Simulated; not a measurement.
# LuSb, PBE0: a self-consistent calculation at fixed positions

Program: an electronic-structure code (development build), plane waves with its own PAW datasets. The cell is a known structure type with other elements put in, at an estimated volume. It was generated, and needn't be a real material.

## Input

Lengths are in Å, energies in eV and positions fractional. Keys for the starting density, mixing and convergence are left out.

```yaml
crystal:
  lattice:
    - [0.0, 3.181741, 3.181741]
    - [3.181741, 0.0, 3.181741]
    - [3.181741, 3.181741, 0.0]
  atoms:
    - { symbol: Lu, position: [0.0, 0.0, 0.0] }
    - { symbol: Sb, position: [0.5, 0.5, 0.5] }
kpoints:
  mp_grid: { grid: [3, 3, 3], shift: [0, 0, 0] }
magnetization:
  spin_polarized: false
scf:
  occupations: { method: fermi_dirac }
hamiltonian:
  pseudopotentials: { kind: paw }
  xc: pbe0
basis:
  ecutwfc: 420
```

## Result

The hybrid ran on the mesh above. Its free energy and density were then corrected to a 5×5×5 mesh, by adding the change that a PBE run showed between the two meshes.

- Free energy: -21219.9983 eV per cell, -10609.9992 eV per atom (its zero depends on the PAW datasets)
- Valence electrons: 40
- k-points at the start of the run: 4
- Spin: not polarised

Electrons near each atom are the smooth valence density's integral over a sphere (radii in Å: Lu 1.40, Sb 1.40). The spheres may overlap, only waves up to 11 Å⁻¹ are summed, and the values aren't ionic charges.

| Atom | Electrons |
|---|---|
| Lu 1 | 22.59 |
| Sb 2 | 13.30 |

Long-wave Fourier components of the smooth valence density, as its integral over the cell times exp(-iG·r), in electrons:

| h k l | d, Å | Re | Im |
|---|---|---|---|
| 0 0 1 | 3.674 | 8.46 | 0.00 |
| 0 1 0 | 3.674 | 8.46 | 0.00 |
| 1 0 0 | 3.674 | 8.46 | 0.00 |
| 1 1 1 | 3.674 | 8.46 | 0.00 |
| 0 1 1 | 3.182 | 27.0 | 0.00 |
| 1 0 1 | 3.182 | 27.0 | 0.00 |
| 1 1 0 | 3.182 | 27.0 | 0.00 |
| 0 1 -1 | 2.250 | 20.7 | 0.00 |
| 1 0 -1 | 2.250 | 20.7 | 0.00 |
| 1 1 2 | 2.250 | 20.7 | 0.00 |
| 1 -1 0 | 2.250 | 20.7 | 0.00 |
| 1 2 1 | 2.250 | 20.7 | 0.00 |
| 2 1 1 | 2.250 | 20.7 | 0.00 |
| 0 1 2 | 1.919 | 6.62 | 0.00 |

This state isn't known to be the ground state.
